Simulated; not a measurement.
# O4Zr2, r2SCAN: a self-consistent calculation at fixed positions

Program: an electronic-structure code (development build), plane waves with its own PAW datasets. The cell is strained, with displaced atoms. It was generated, and needn't be a real material.

## Input

Lengths are in Å, energies in eV and positions fractional. Keys for the starting density, mixing and convergence are left out.

```yaml
crystal:
  lattice:
    - [3.43916525, -0.0206446, -0.04675533]
    - [-0.0206446, 3.51160261, -0.03040163]
    - [-0.0674562, -0.04386193, 4.99313515]
  atoms:
    - { symbol: O, position: [0.00397927, 0.50637671, 0.05610676] }
    - { symbol: O, position: [0.02027542, 0.50057129, 0.55066997] }
    - { symbol: O, position: [0.4946379, 0.02127831, 0.43287924] }
    - { symbol: O, position: [0.4815797, 0.00258545, 0.94848345] }
    - { symbol: Zr, position: [0.02562911, 0.0103786, 0.01210999] }
    - { symbol: Zr, position: [0.53014079, 0.47214834, 0.51717468] }
kpoints:
  mp_grid: { grid: [5, 5, 4], shift: [0.0, 0.0, 0.0] }
magnetization:
  spin_polarized: false
scf:
  occupations: { method: methfessel_paxton, width: 0.0305 }
  lower_state_search: "off"
hamiltonian:
  pseudopotentials: { kind: paw }
  xc: r2scan
basis:
  ecutwfc: 500
```

## Result

- Free energy: -10661.3622 eV per cell, -1776.8937 eV per atom (its zero depends on the PAW datasets)
- Energy extrapolated to zero smearing: -10661.3622 eV per cell
- Valence electrons: 48
- k-points at the start of the run: 51
- Spin: not polarised

Electrons near each atom are the smooth valence density's integral over a sphere (radii in Å: O 0.95, Zr 1.40). The spheres may overlap, only waves up to 11 Å⁻¹ are summed, and the values aren't ionic charges.

| Atom | Electrons |
|---|---|
| O 1 | 6.15 |
| O 2 | 6.23 |
| O 3 | 6.17 |
| O 4 | 6.25 |
| Zr 5 | 12.83 |
| Zr 6 | 12.85 |

Long-wave Fourier components of the smooth valence density, as its integral over the cell times exp(-iG·r), in electrons:

| h k l | d, Å | Re | Im |
|---|---|---|---|
| 0 0 1 | 4.991 | 0.17 | -0.42 |
| 0 1 0 | 3.511 | 0.00 | -2.19 |
| 1 0 0 | 3.438 | 0.07 | -1.31 |
| 0 1 -1 | 2.896 | 11.7 | 2.56 |
| 1 0 -1 | 2.868 | 10.9 | -1.11 |
| 0 1 1 | 2.848 | 11.3 | -0.05 |
| 1 0 1 | 2.796 | 10.8 | -2.60 |
| 0 0 2 | 2.496 | 21.9 | -1.40 |
| 1 -1 0 | 2.472 | -6.87 | -2.87 |
| 1 1 0 | 2.442 | -6.69 | -0.32 |
| 1 -1 -1 | 2.221 | 0.24 | 0.14 |
| 1 1 -1 | 2.221 | -0.35 | -2.26 |
| 1 -1 1 | 2.209 | -0.01 | 1.16 |
| 1 1 1 | 2.166 | -0.02 | -1.12 |

This state isn't known to be the ground state.
